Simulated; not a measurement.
# F6AgNi, r2SCAN: a self-consistent calculation at fixed positions

Program: an electronic-structure code (development build), plane waves with its own PAW datasets. The cell is a known structure type with other elements put in, then strained and with its atoms displaced. It was generated, and needn't be a real material.

## Input

Lengths are in Å, energies in eV and positions fractional. Keys for the starting density, mixing and convergence are left out.

```yaml
crystal:
  lattice:
    - [5.108354, 0.078247, 0.01229]
    - [-2.486413, 4.317078, -0.010015]
    - [-0.033722, -2.908295, 4.895575]
  atoms:
    - { symbol: F, position: [0.194526, 0.874072, 0.766039] }
    - { symbol: F, position: [0.809075, 0.036804, 0.715577] }
    - { symbol: F, position: [0.643509, 0.537205, 0.778836] }
    - { symbol: F, position: [0.761816, 0.094587, 0.243801] }
    - { symbol: F, position: [0.157443, 0.895872, 0.247825] }
    - { symbol: F, position: [0.378993, 0.437039, 0.230489] }
    - { symbol: Ag, position: [0.024887, 0.037875, 0.016533] }
    - { symbol: Ni, position: [0.515267, 0.000509, 0.488848] }
kpoints:
  mp_grid: { grid: [4, 5, 4], shift: [0.0, 0.5, 0.0] }
magnetization:
  spin_polarized: true
scf:
  occupations: { method: fermi_dirac }
hamiltonian:
  pseudopotentials: { kind: paw }
  xc: r2scan
basis:
  ecutwfc: 500
```

## Result

- Free energy: -18300.0728 eV per cell, -2287.5091 eV per atom (its zero depends on the PAW datasets)
- Energy extrapolated to zero smearing: -18300.0624 eV per cell
- Valence electrons: 79
- k-points at the start of the run: 42
- Spin: collinear
- Total spin moment of the cell: about 1.0 μB

Electrons near each atom are the smooth valence density's integral over a sphere (radii in Å: F 0.96, Ag 1.40, Ni 1.38). The spheres may overlap, only waves up to 11 Å⁻¹ are summed, and the values aren't ionic charges. The spin moments are the program's own, from other spheres that don't overlap.

| Atom | Electrons | Spin moment, μB |
|---|---|---|
| F 1 | 6.76 | -0.01 |
| F 2 | 6.75 | -0.10 |
| F 3 | 6.67 | 0.00 |
| F 4 | 6.75 | 0.01 |
| F 5 | 6.72 | -0.15 |
| F 6 | 6.80 | -0.01 |
| Ag 7 | 19.37 | -0.33 |
| Ni 8 | 17.31 | 1.56 |

Long-wave Fourier components of the smooth valence density, as its integral over the cell times exp(-iG·r), in electrons:

| h k l | d, Å | Re | Im |
|---|---|---|---|
| 0 0 1 | 4.893 | 1.52 | -2.89 |
| 1 0 0 | 4.276 | -0.42 | 0.78 |
| 0 1 -1 | 4.177 | 3.68 | -0.07 |
| 1 -1 0 | 4.162 | 5.07 | 0.67 |
| 1 0 -1 | 3.809 | 34.7 | -5.50 |
| 1 -1 1 | 3.748 | 33.8 | -1.97 |
| 0 1 0 | 3.742 | 36.5 | -1.09 |
| 1 0 1 | 2.840 | 16.3 | -3.59 |
| 0 1 -2 | 2.809 | 19.4 | -1.72 |
| 1 -1 -1 | 2.797 | 21.1 | -2.45 |
| 1 1 -1 | 2.558 | 14.0 | -5.97 |
| 2 -1 0 | 2.553 | 2.79 | -4.36 |
| 1 -2 1 | 2.491 | 14.0 | 4.35 |
| 1 0 -2 | 2.450 | -2.25 | 3.36 |

This state isn't known to be the ground state.
